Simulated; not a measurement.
# Cs2Gd2S4, PBE: a self-consistent calculation at fixed positions

Program: an electronic-structure code (development build), plane waves with its own PAW datasets. The cell matches entry 4004082 of the Crystallography Open Database, at 0.987 times its volume per atom.

## Input

Lengths are in Å, energies in eV and positions fractional. Keys for the starting density, mixing and convergence are left out.

```yaml
crystal:
  lattice:
    - [2.048592, 3.548263, 0.0]
    - [-2.048592, 3.548263, 0.0]
    - [0.0, 0.0, 15.9453]
  atoms:
    - { symbol: Cs, position: [0.33333, 0.33334, 0.25] }
    - { symbol: Cs, position: [0.66666, 0.66667, 0.75] }
    - { symbol: Gd, position: [0.0, 0.0, 0.0] }
    - { symbol: Gd, position: [0.0, 0.0, 0.5] }
    - { symbol: S, position: [0.33333, 0.33334, 0.5996] }
    - { symbol: S, position: [0.66666, 0.66667, 0.0996] }
    - { symbol: S, position: [0.33333, 0.33334, 0.9004] }
    - { symbol: S, position: [0.66667, 0.66667, 0.4004] }
kpoints:
  mp_grid: { grid: [5, 5, 2], shift: [0.0, 0.0, 0.5] }
magnetization:
  spin_polarized: false
scf:
  occupations: { method: fermi_dirac }
  lower_state_search: "off"
hamiltonian:
  pseudopotentials: { kind: paw }
  xc: pbe
basis:
  ecutwfc: 420
```

## Result

- Free energy: -33613.8039 eV per cell, -4201.7255 eV per atom (its zero depends on the PAW datasets)
- Energy extrapolated to zero smearing: -33612.9598 eV per cell
- Valence electrons: 78
- k-points at the start of the run: 5
- Spin: not polarised

Electrons near each atom are the smooth valence density's integral over a sphere (radii in Å: Cs 1.40, Gd 1.40, S 1.32). The spheres may overlap, only waves up to 11 Å⁻¹ are summed, and the values aren't ionic charges.

| Atom | Electrons |
|---|---|
| Cs 1 | 6.73 |
| Cs 2 | 6.73 |
| Gd 3 | 15.74 |
| Gd 4 | 15.74 |
| S 5 | 5.32 |
| S 6 | 5.32 |
| S 7 | 5.32 |
| S 8 | 5.32 |

Long-wave Fourier components of the smooth valence density, as the integral over the cell of the density times exp(-iG·r), in electrons:

| h k l | d, Å | Re | Im |
|---|---|---|---|
| 0 0 2 | 7.973 | 24.5 | 0.00 |
| 0 0 4 | 3.986 | 22.2 | 0.00 |
| 1 1 0 | 3.548 | 12.8 | 0.00 |
| 0 1 0 | 3.548 | 12.8 | 0.00 |
| 1 0 0 | 3.548 | 12.8 | 0.00 |
| 1 1 1 | 3.463 | -0.06 | 0.00 |
| 1 1 -1 | 3.463 | 0.06 | 0.00 |
| 0 1 1 | 3.463 | 0.06 | 0.00 |
| 0 1 -1 | 3.463 | -0.06 | 0.00 |
| 1 0 1 | 3.463 | 0.06 | 0.00 |
| 1 0 -1 | 3.463 | -0.06 | 0.00 |
| 1 1 2 | 3.242 | 23.9 | 0.00 |
| 1 1 -2 | 3.242 | 23.9 | 0.00 |
| 0 1 2 | 3.242 | 23.9 | 0.00 |

This state isn't known to be the ground state. Spin polarisation was switched off, and a magnetic state may lie much lower.
